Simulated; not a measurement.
# PtCoF6, a composed functional: a self-consistent calculation at fixed positions

Program: an electronic-structure code (development build), plane waves with its own PAW datasets. The cell is disordered. It was generated, and needn't be a real material.

## Input

Lengths are in Å, energies in eV and positions fractional. Keys for the starting density, mixing and convergence are left out.

```yaml
crystal:
  lattice:
    - [4.697609, 0.779028, 0.217725]
    - [-1.07146, 4.538557, 0.220982]
    - [-0.924644, 0.540258, 4.62674]
  atoms:
    - { symbol: Pt, position: [0.848001, 0.515836, 0.34045] }
    - { symbol: Co, position: [0.309775, 0.249195, 0.086717] }
    - { symbol: F, position: [0.556846, 0.161438, 0.684556] }
    - { symbol: F, position: [0.294784, 0.715837, 0.601958] }
    - { symbol: F, position: [0.868092, 0.48215, 0.844139] }
    - { symbol: F, position: [0.083324, 0.042274, 0.663444] }
    - { symbol: F, position: [0.809201, 0.032526, 0.041057] }
    - { symbol: F, position: [0.214885, 0.762858, 0.01841] }
kpoints:
  mp_grid: { grid: [4, 4, 4], shift: [0.0, 0.5, 0.0] }
magnetization:
  spin_polarized: false
scf:
  occupations: { method: fermi_dirac }
  lower_state_search: "off"
hamiltonian:
  pseudopotentials: { kind: paw }
  xc: { exchange: { b88: 0.9, pbe: 0.1 }, correlation: pbe }
basis:
  ecutwfc: 420
```

## Result

- Free energy: -22531.2367 eV per cell, -2816.4046 eV per atom (its zero depends on the PAW datasets)
- Energy extrapolated to zero smearing: -22530.8921 eV per cell
- Valence electrons: 77
- k-points at the start of the run: 32
- Spin: not polarised

Electrons near each atom are the smooth valence density's integral over a sphere (radii in Å: Pt 1.40, Co 1.39, F 0.96). The spheres may overlap, only waves up to 11 Å⁻¹ are summed, and the values aren't ionic charges.

| Atom | Electrons |
|---|---|
| Pt 1 | 16.18 |
| Co 2 | 15.51 |
| F 3 | 6.48 |
| F 4 | 6.47 |
| F 5 | 6.55 |
| F 6 | 6.46 |
| F 7 | 6.50 |
| F 8 | 6.51 |

Long-wave Fourier components of the smooth valence density, as the integral over the cell of the density times exp(-iG·r), in electrons:

| h k l | d, Å | Re | Im |
|---|---|---|---|
| 1 0 0 | 4.723 | 8.57 | -4.53 |
| 0 0 1 | 4.619 | 9.77 | -1.54 |
| 0 1 0 | 4.569 | -5.44 | -9.54 |
| 0 1 1 | 3.621 | 3.67 | 1.26 |
| 1 0 -1 | 3.517 | -4.59 | -6.21 |
| 1 -1 0 | 3.352 | -6.43 | -16.9 |
| 1 1 0 | 3.220 | -5.67 | -1.82 |
| 1 0 1 | 3.123 | 1.24 | -10.2 |
| 1 -1 -1 | 3.064 | 12.6 | 9.41 |
| 0 1 -1 | 2.971 | 7.79 | -18.2 |
| 1 1 1 | 2.715 | -6.18 | 22.6 |
| 1 1 -1 | 2.574 | -4.81 | -1.99 |
| 1 -1 1 | 2.460 | 5.33 | -4.43 |
| 2 0 0 | 2.362 | -16.7 | 16.4 |

This state isn't known to be the ground state. Spin polarisation was switched off, and a magnetic state may lie much lower.
